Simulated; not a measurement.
# Cu4Si4Sm4, PBE: a self-consistent calculation at fixed positions

Program: an electronic-structure code (development build), plane waves with its own PAW datasets. The cell is strained, with displaced atoms. It was generated, and needn't be a real material.

## Input

Lengths are in Å, energies in eV and positions fractional. Keys for the starting density, mixing and convergence are left out.

```yaml
crystal:
  lattice:
    - [6.372063, 3.645637, -0.008728]
    - [-2.105418, 3.613416, -0.004115]
    - [4.234514, 0.004962, 7.716696]
  atoms:
    - { symbol: Cu, position: [0.058053, 0.656283, 0.246366] }
    - { symbol: Cu, position: [0.566151, 0.188125, 0.236461] }
    - { symbol: Cu, position: [0.449215, 0.858226, 0.734213] }
    - { symbol: Cu, position: [0.921623, 0.369691, 0.779576] }
    - { symbol: Si, position: [0.30909, 0.331601, 0.745403] }
    - { symbol: Si, position: [0.79566, 0.878236, 0.738791] }
    - { symbol: Si, position: [0.188451, 0.141558, 0.243195] }
    - { symbol: Si, position: [0.731494, 0.581012, 0.248615] }
    - { symbol: Sm, position: [0.960629, 0.00167, 0.011699] }
    - { symbol: Sm, position: [0.503454, 0.521216, 0.002319] }
    - { symbol: Sm, position: [0.240131, 0.78758, 0.486871] }
    - { symbol: Sm, position: [0.744528, 0.232211, 0.517838] }
kpoints:
  mp_grid: { grid: [3, 5, 3], shift: [0.5, 0.5, 0.5] }
magnetization:
  spin_polarized: false
scf:
  occupations: { method: fermi_dirac }
  lower_state_search: "off"
hamiltonian:
  pseudopotentials: { kind: paw }
  xc: pbe
basis:
  ecutwfc: 420
```

## Result

- Free energy: -62009.3451 eV per cell, -5167.4454 eV per atom (its zero depends on the PAW datasets)
- Energy extrapolated to zero smearing: -62007.7716 eV per cell
- Valence electrons: 156
- k-points at the start of the run: 23
- Spin: not polarised

Electrons near each atom are the smooth valence density's integral over a sphere (radii in Å: Cu 1.40, Si 1.40, Sm 1.40). The spheres may overlap, only waves up to 11 Å⁻¹ are summed, and the values aren't ionic charges.

| Atom | Electrons |
|---|---|
| Cu 1 | 18.85 |
| Cu 2 | 18.81 |
| Cu 3 | 18.76 |
| Cu 4 | 18.73 |
| Si 5 | 3.42 |
| Si 6 | 3.51 |
| Si 7 | 3.45 |
| Si 8 | 3.69 |
| Sm 9 | 13.76 |
| Sm 10 | 13.68 |
| Sm 11 | 13.67 |
| Sm 12 | 13.74 |

Long-wave Fourier components of the smooth valence density, as the integral over the cell of the density times exp(-iG·r), in electrons:

| h k l | d, Å | Re | Im |
|---|---|---|---|
| 0 0 1 | 7.719 | 3.46 | -1.17 |
| 1 0 0 | 6.636 | -0.32 | 7.71 |
| 1 0 1 | 6.623 | -1.41 | 2.21 |
| 1 0 -1 | 4.218 | 6.29 | 8.46 |
| 1 0 2 | 4.209 | 2.64 | 8.83 |
| 0 1 -1 | 4.038 | -6.03 | -5.42 |
| 0 1 0 | 4.034 | 0.14 | -0.68 |
| 0 0 2 | 3.860 | -27.9 | -3.94 |
| 2 0 1 | 3.671 | -6.71 | 4.49 |
| 1 -1 1 | 3.646 | 0.53 | 0.48 |
| 1 1 0 | 3.621 | 24.1 | 1.44 |
| 2 0 0 | 3.318 | 36.3 | 3.08 |
| 2 0 2 | 3.312 | -41.6 | 0.17 |
| 1 -1 2 | 3.297 | 43.2 | 6.99 |

This state isn't known to be the ground state. Spin polarisation was switched off, and a magnetic state may lie much lower.
